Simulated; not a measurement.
# CaO8H2MnLu, a composed functional: a self-consistent calculation at fixed positions

Program: an electronic-structure code (development build), plane waves with its own PAW datasets. The cell is a stack of two films. It was generated, and needn't be a real material.

## Input

Lengths are in Å, energies in eV and positions fractional. Keys for the starting density, mixing and convergence are left out.

```yaml
crystal:
  lattice:
    - [5.172791, -0.022834, 0.054895]
    - [0.026597, -5.995953, 0.118749]
    - [0.067227, -0.124859, 6.296976]
  atoms:
    - { symbol: Ca, position: [0.728359, 0.557329, 0.147775] }
    - { symbol: O, position: [0.960384, 0.900985, 0.149537] }
    - { symbol: O, position: [0.486281, 0.221545, 0.139324] }
    - { symbol: H, position: [0.158037, 0.893517, 0.144857] }
    - { symbol: H, position: [0.296355, 0.241767, 0.151502] }
    - { symbol: Mn, position: [0.350532, 0.949485, 0.538523] }
    - { symbol: Lu, position: [0.843354, 0.451564, 0.533083] }
    - { symbol: O, position: [0.032145, 0.741516, 0.471422] }
    - { symbol: O, position: [0.962062, 0.475435, 0.818397] }
    - { symbol: O, position: [0.540273, 0.64782, 0.597317] }
    - { symbol: O, position: [0.651572, 0.1506, 0.596439] }
    - { symbol: O, position: [0.242012, 0.969627, 0.850738] }
    - { symbol: O, position: [0.130441, 0.249494, 0.481915] }
kpoints:
  mp_grid: { grid: [4, 3, 3], shift: [0.5, 0.0, 0.0] }
magnetization:
  spin_polarized: false
scf:
  occupations: { method: fermi_dirac }
  lower_state_search: "off"
hamiltonian:
  pseudopotentials: { kind: paw }
  xc: { exchange: rpw86, correlation: lda }
basis:
  ecutwfc: 420
```

## Result

- Free energy: -25364.7751 eV per cell, -1951.1365 eV per atom (its zero depends on the PAW datasets)
- Energy extrapolated to zero smearing: -25364.5624 eV per cell
- Valence electrons: 100
- k-points at the start of the run: 18
- Spin: not polarised

Electrons near each atom are the smooth valence density's integral over a sphere (radii in Å: Ca 1.40, O 0.95, H 0.66, Mn 1.40, Lu 1.40). The spheres may overlap, only waves up to 11 Å⁻¹ are summed, and the values aren't ionic charges.

| Atom | Electrons |
|---|---|
| Ca 1 | 8.42 |
| O 2 | 5.57 |
| O 3 | 5.66 |
| H 4 | 0.93 |
| H 5 | 1.00 |
| Mn 6 | 14.20 |
| Lu 7 | 24.01 |
| O 8 | 5.50 |
| O 9 | 5.54 |
| O 10 | 5.54 |
| O 11 | 5.46 |
| O 12 | 5.27 |
| O 13 | 5.55 |

Long-wave Fourier components of the smooth valence density, as its integral over the cell times exp(-iG·r), in electrons:

| h k l | d, Å | Re | Im |
|---|---|---|---|
| 0 0 1 | 6.292 | -36.8 | 5.77 |
| 0 1 0 | 5.992 | -10.3 | -2.29 |
| 1 0 0 | 5.172 | 9.62 | 11.3 |
| 0 1 1 | 4.428 | 9.39 | 1.17 |
| 0 1 -1 | 4.256 | 7.76 | 3.63 |
| 1 0 1 | 4.037 | -1.07 | -5.28 |
| 1 0 -1 | 3.955 | -7.72 | -5.32 |
| 1 1 0 | 3.931 | -11.6 | -32.4 |
| 1 -1 0 | 3.899 | -20.9 | -36.3 |
| 1 1 1 | 3.399 | 21.0 | 20.8 |
| 1 -1 -1 | 3.329 | 27.0 | 21.9 |
| 1 -1 1 | 3.300 | 18.4 | -11.1 |
| 1 1 -1 | 3.273 | -6.36 | 26.8 |
| 0 0 2 | 3.146 | 28.9 | -25.5 |

This state isn't known to be the ground state.
